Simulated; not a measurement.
# ZnC2H6, PBE: a self-consistent calculation at fixed positions

Program: an electronic-structure code (development build), plane waves with its own PAW datasets. The system is an isolated atom, molecule or cluster in a periodic box.

## Input

Lengths are in Å, energies in eV and positions fractional. Keys for the starting density, mixing and convergence are left out.

```yaml
crystal:
  lattice:
    - [12.192412, 0.0, 0.0]
    - [0.0, 10.897337, 0.0]
    - [0.0, 0.0, 9.379515]
  atoms:
    - { symbol: Zn, position: [0.497737814, 0.491892315, 0.478894324] }
    - { symbol: C, position: [0.354554848, 0.562796869, 0.505122182] }
    - { symbol: H, position: [0.33422343, 0.562404041, 0.610915956] }
    - { symbol: H, position: [0.36289811, 0.665109028, 0.471119495] }
    - { symbol: H, position: [0.299318938, 0.515034429, 0.434206459] }
    - { symbol: C, position: [0.634221841, 0.414114358, 0.477882496] }
    - { symbol: H, position: [0.678113206, 0.376770837, 0.567272113] }
    - { symbol: H, position: [0.643364087, 0.334890972, 0.389084044] }
    - { symbol: H, position: [0.700681062, 0.478379091, 0.423694544] }
kpoints:
  mp_grid: { grid: [1, 1, 1], shift: [0.0, 0.0, 0.0] }
magnetization:
  spin_polarized: false
scf:
  occupations: { method: cold, width: 0.0919 }
  lower_state_search: "off"
hamiltonian:
  pseudopotentials: { kind: paw }
  xc: pbe
basis:
  ecutwfc: 420
```

## Result

- Free energy: -3916.0191 eV per cell, -435.1132 eV per atom (its zero depends on the PAW datasets)
- Energy extrapolated to zero smearing: -3916.0191 eV per cell
- Valence electrons: 26
- k-points at the start of the run: 1
- Spin: not polarised

Electrons near each atom are the smooth valence density's integral over a sphere (radii in Å: Zn 1.40, C 1.06, H 0.66). The spheres may overlap, only waves up to 11 Å⁻¹ are summed, and the values aren't ionic charges.

| Atom | Electrons |
|---|---|
| Zn 1 | 11.63 |
| C 2 | 4.45 |
| H 3 | 0.96 |
| H 4 | 0.79 |
| H 5 | 0.88 |
| C 6 | 4.29 |
| H 7 | 0.88 |
| H 8 | 0.75 |
| H 9 | 0.77 |

Long-wave Fourier components of the smooth valence density, as its integral over the cell times exp(-iG·r), in electrons:

| h k l | d, Å | Re | Im |
|---|---|---|---|
| 1 0 0 | 12.192 | -19.3 | -0.28 |
| 0 1 0 | 10.897 | -22.9 | -1.44 |
| 0 0 1 | 9.380 | -24.0 | -2.49 |
| 1 1 0 | 8.125 | 22.4 | 1.73 |
| 1 -1 0 | 8.125 | 12.4 | -0.46 |
| 1 0 1 | 7.434 | 19.0 | 2.34 |
| 1 0 -1 | 7.434 | 17.0 | -1.60 |
| 0 1 1 | 7.109 | 20.5 | 3.32 |
| 0 1 -1 | 7.109 | 22.0 | -0.92 |
| 1 1 1 | 6.141 | -21.1 | -3.61 |
| 1 1 -1 | 6.141 | -20.4 | 0.48 |
| 1 -1 1 | 6.141 | -13.2 | -1.06 |
| 1 -1 -1 | 6.141 | -10.5 | 1.69 |
| 2 0 0 | 6.096 | 6.60 | 0.27 |

This state isn't known to be the ground state.
